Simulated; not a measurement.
# Be8Fe4, r2SCAN: a self-consistent calculation at fixed positions

Program: an electronic-structure code (development build), plane waves with its own PAW datasets. The cell is strained, with displaced atoms. It was generated, and needn't be a real material.

## Input

Lengths are in Å, energies in eV and positions fractional. Keys for the starting density, mixing and convergence are left out.

```yaml
crystal:
  lattice:
    - [4.317755, -0.026714, 0.024749]
    - [-2.182012, 3.78263, -0.001517]
    - [0.040268, 0.020399, 7.055993]
  atoms:
    - { symbol: Be, position: [0.836862, 0.664807, 0.26102] }
    - { symbol: Be, position: [0.154731, 0.797234, 0.764926] }
    - { symbol: Be, position: [0.317237, 0.142326, 0.241851] }
    - { symbol: Be, position: [0.161227, 0.34592, 0.757682] }
    - { symbol: Be, position: [0.860233, 0.18546, 0.241349] }
    - { symbol: Be, position: [0.674439, 0.825605, 0.753442] }
    - { symbol: Be, position: [0.009314, 0.019069, 0.998147] }
    - { symbol: Be, position: [0.978431, 0.979916, 0.482034] }
    - { symbol: Fe, position: [0.332204, 0.65919, 0.070388] }
    - { symbol: Fe, position: [0.672559, 0.360423, 0.538263] }
    - { symbol: Fe, position: [0.3671, 0.672714, 0.447292] }
    - { symbol: Fe, position: [0.671378, 0.318274, 0.936828] }
kpoints:
  mp_grid: { grid: [5, 5, 3], shift: [0.0, 0.5, 0.0] }
magnetization:
  spin_polarized: false
scf:
  occupations: { method: fermi_dirac }
  lower_state_search: "off"
hamiltonian:
  pseudopotentials: { kind: paw }
  xc: r2scan
basis:
  ecutwfc: 500
```

## Result

- Free energy: -18688.1361 eV per cell, -1557.3447 eV per atom (its zero depends on the PAW datasets)
- Energy extrapolated to zero smearing: -18687.8987 eV per cell
- Valence electrons: 80
- k-points at the start of the run: 38
- Spin: not polarised

Electrons near each atom are the smooth valence density's integral over a sphere (radii in Å: Be 1.31, Fe 1.40). The spheres may overlap, only waves up to 11 Å⁻¹ are summed, and the values aren't ionic charges.

| Atom | Electrons |
|---|---|
| Be 1 | 2.46 |
| Be 2 | 2.29 |
| Be 3 | 2.40 |
| Be 4 | 2.31 |
| Be 5 | 2.42 |
| Be 6 | 2.31 |
| Be 7 | 2.39 |
| Be 8 | 2.37 |
| Fe 9 | 15.77 |
| Fe 10 | 15.77 |
| Fe 11 | 15.81 |
| Fe 12 | 15.75 |

Long-wave Fourier components of the smooth valence density, as its integral over the cell times exp(-iG·r), in electrons:

| h k l | d, Å | Re | Im |
|---|---|---|---|
| 0 0 1 | 7.056 | -1.00 | -2.10 |
| 0 1 0 | 3.769 | -23.8 | 0.81 |
| 1 -1 0 | 3.767 | -20.2 | 1.46 |
| 1 0 0 | 3.727 | -23.6 | 2.00 |
| 0 0 2 | 3.528 | 34.0 | 1.65 |
| 0 1 1 | 3.333 | 15.3 | -1.87 |
| 1 -1 1 | 3.333 | 9.72 | 0.64 |
| 0 1 -1 | 3.316 | -10.4 | -2.81 |
| 1 -1 -1 | 3.313 | -16.7 | 1.37 |
| 1 0 1 | 3.313 | -10.3 | -0.47 |
| 1 0 -1 | 3.278 | 15.4 | -3.34 |
| 1 -1 2 | 2.584 | -10.7 | -1.77 |
| 0 1 2 | 2.583 | -11.9 | 0.43 |
| 1 0 2 | 2.579 | -20.9 | 1.44 |

This state isn't known to be the ground state.
